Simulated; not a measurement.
# O6Ga2In2, r2SCANh: a self-consistent calculation at fixed positions

Program: an electronic-structure code (development build), plane waves with its own PAW datasets. The cell matches entry 4031807 of the Crystallography Open Database, at 1.000 times its volume per atom.

## Input

Lengths are in Å, energies in eV and positions fractional. Keys for the starting density, mixing and convergence are left out.

```yaml
crystal:
  lattice:
    - [1.654935, 2.866427, 0.0]
    - [-1.654935, 2.866427, 0.0]
    - [0.0, 0.0, 12.038526]
  atoms:
    - { symbol: O, position: [0.3333, 0.3334, 0.0861] }
    - { symbol: O, position: [0.6666, 0.6667, 0.5861] }
    - { symbol: O, position: [0.3333, 0.3334, 0.4139] }
    - { symbol: O, position: [0.6667, 0.6667, 0.9139] }
    - { symbol: O, position: [0.0, 0.0, 0.25] }
    - { symbol: O, position: [0.0, 0.0, 0.75] }
    - { symbol: Ga, position: [0.3333, 0.3334, 0.25] }
    - { symbol: Ga, position: [0.6666, 0.6667, 0.75] }
    - { symbol: In, position: [0.0, 0.0, 0.0] }
    - { symbol: In, position: [0.0, 0.0, 0.5] }
kpoints:
  mp_grid: { grid: [4, 4, 1], shift: [0, 0, 0] }
magnetization:
  spin_polarized: false
scf:
  occupations: { method: fermi_dirac, width: 0.0132 }
hamiltonian:
  pseudopotentials: { kind: paw }
  xc: r2scanh
basis:
  ecutwfc: 500
```

## Result

The hybrid ran on the mesh above. Its free energy and density were then corrected to a 6×6×2 mesh, by adding the change that an r2SCAN run showed between the two meshes.

- Free energy: -22217.7077 eV per cell, -2221.7708 eV per atom (its zero depends on the PAW datasets)
- Valence electrons: 88
- k-points at the start of the run: 10
- Spin: not polarised

Electrons near each atom are the smooth valence density's integral over a sphere (radii in Å: O 0.95, Ga 1.40, In 1.40). The spheres may overlap, only waves up to 11 Å⁻¹ are summed, and the values aren't ionic charges.

| Atom | Electrons |
|---|---|
| O 1 | 5.79 |
| O 2 | 5.79 |
| O 3 | 5.79 |
| O 4 | 5.79 |
| O 5 | 5.82 |
| O 6 | 5.82 |
| Ga 7 | 12.93 |
| Ga 8 | 12.93 |
| In 9 | 11.62 |
| In 10 | 11.62 |

Long-wave Fourier components of the smooth valence density, as its integral over the cell times exp(-iG·r), in electrons:

| h k l | d, Å | Re | Im |
|---|---|---|---|
| 0 0 2 | 6.019 | -1.70 | 0.00 |
| 0 0 4 | 3.010 | 31.8 | 0.00 |
| 0 1 0 | 2.866 | 5.80 | 0.01 |
| 1 0 0 | 2.866 | 5.80 | 0.00 |
| 1 1 0 | 2.866 | 5.80 | 0.00 |
| 0 1 1 | 2.788 | -22.8 | 0.01 |
| 0 1 -1 | 2.788 | 22.8 | -0.01 |
| 1 0 1 | 2.788 | -22.8 | 0.00 |
| 1 0 -1 | 2.788 | 22.8 | 0.01 |
| 1 1 1 | 2.788 | 22.8 | 0.00 |
| 1 1 -1 | 2.788 | -22.8 | 0.00 |
| 0 1 2 | 2.588 | 9.41 | 0.00 |
| 0 1 -2 | 2.588 | 9.41 | 0.00 |
| 1 0 2 | 2.588 | 9.41 | 0.00 |

This state isn't known to be the ground state.
